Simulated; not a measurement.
# Ru2, r2SCAN with spin-orbit coupling: a self-consistent calculation at fixed positions

Program: an electronic-structure code (development build), plane waves with its own PAW datasets. The cell is strained, with displaced atoms. It was generated, and needn't be a real material.

## Input

Lengths are in Å, energies in eV and positions fractional. Keys for the starting density, mixing and convergence are left out.

```yaml
crystal:
  lattice:
    - [-1.874619, 3.908024, 1.998865]
    - [1.926543, 0.046439, 1.95791]
    - [1.915443, 1.945654, 0.05754]
  atoms:
    - { symbol: Ru, position: [0.026543, 0.921164, 0.032569] }
    - { symbol: Ru, position: [0.517689, 0.515727, 0.998202] }
kpoints:
  mp_grid: { grid: [4, 8, 8], shift: [0.0, 0.0, 0.0] }
magnetization:
  noncollinear: true
  spin_orbit: true
scf:
  occupations: { method: gaussian, width: 0.0886 }
hamiltonian:
  pseudopotentials: { kind: paw_fr }
  xc: r2scan
basis:
  ecutwfc: 500
```

## Result

- Free energy: -11768.0539 eV per cell, -5884.0270 eV per atom (its zero depends on the PAW datasets)
- Energy extrapolated to zero smearing: -11768.0500 eV per cell
- Valence electrons: 32
- k-points at the start of the run: 132
- Spin: spinor wavefunctions, with every site's spin moment under 0.01 μB

Electrons near each atom are the smooth valence density's integral over a sphere (radii in Å: Ru 1.40). The spheres may overlap, only waves up to 11 Å⁻¹ are summed, and the values aren't ionic charges.

| Atom | Electrons |
|---|---|
| Ru 1 | 15.28 |
| Ru 2 | 15.28 |

Long-wave Fourier components of the smooth valence density, as its integral over the cell times exp(-iG·r), in electrons:

| h k l | d, Å | Re | Im |
|---|---|---|---|
| 1 0 0 | 4.471 | -0.10 | -0.69 |
| 0 1 1 | 2.332 | -0.28 | 2.73 |
| 0 1 0 | 2.319 | -0.83 | 4.14 |
| 1 0 1 | 2.308 | -0.45 | -1.89 |
| 1 1 1 | 2.276 | 13.8 | -0.52 |
| 2 0 0 | 2.236 | 13.1 | -3.73 |
| 1 -1 0 | 2.205 | 11.9 | -4.18 |
| 0 0 1 | 2.188 | 13.0 | -1.26 |
| 1 1 0 | 1.938 | 10.4 | 0.62 |
| 2 0 1 | 1.937 | 9.96 | -3.91 |
| 1 -1 -1 | 1.908 | 10.0 | -2.45 |
| 2 1 1 | 1.819 | 0.22 | 1.23 |
| 2 -1 0 | 1.753 | -1.40 | -2.71 |
| 1 0 -1 | 1.741 | 0.03 | 0.68 |

This state isn't known to be the ground state.
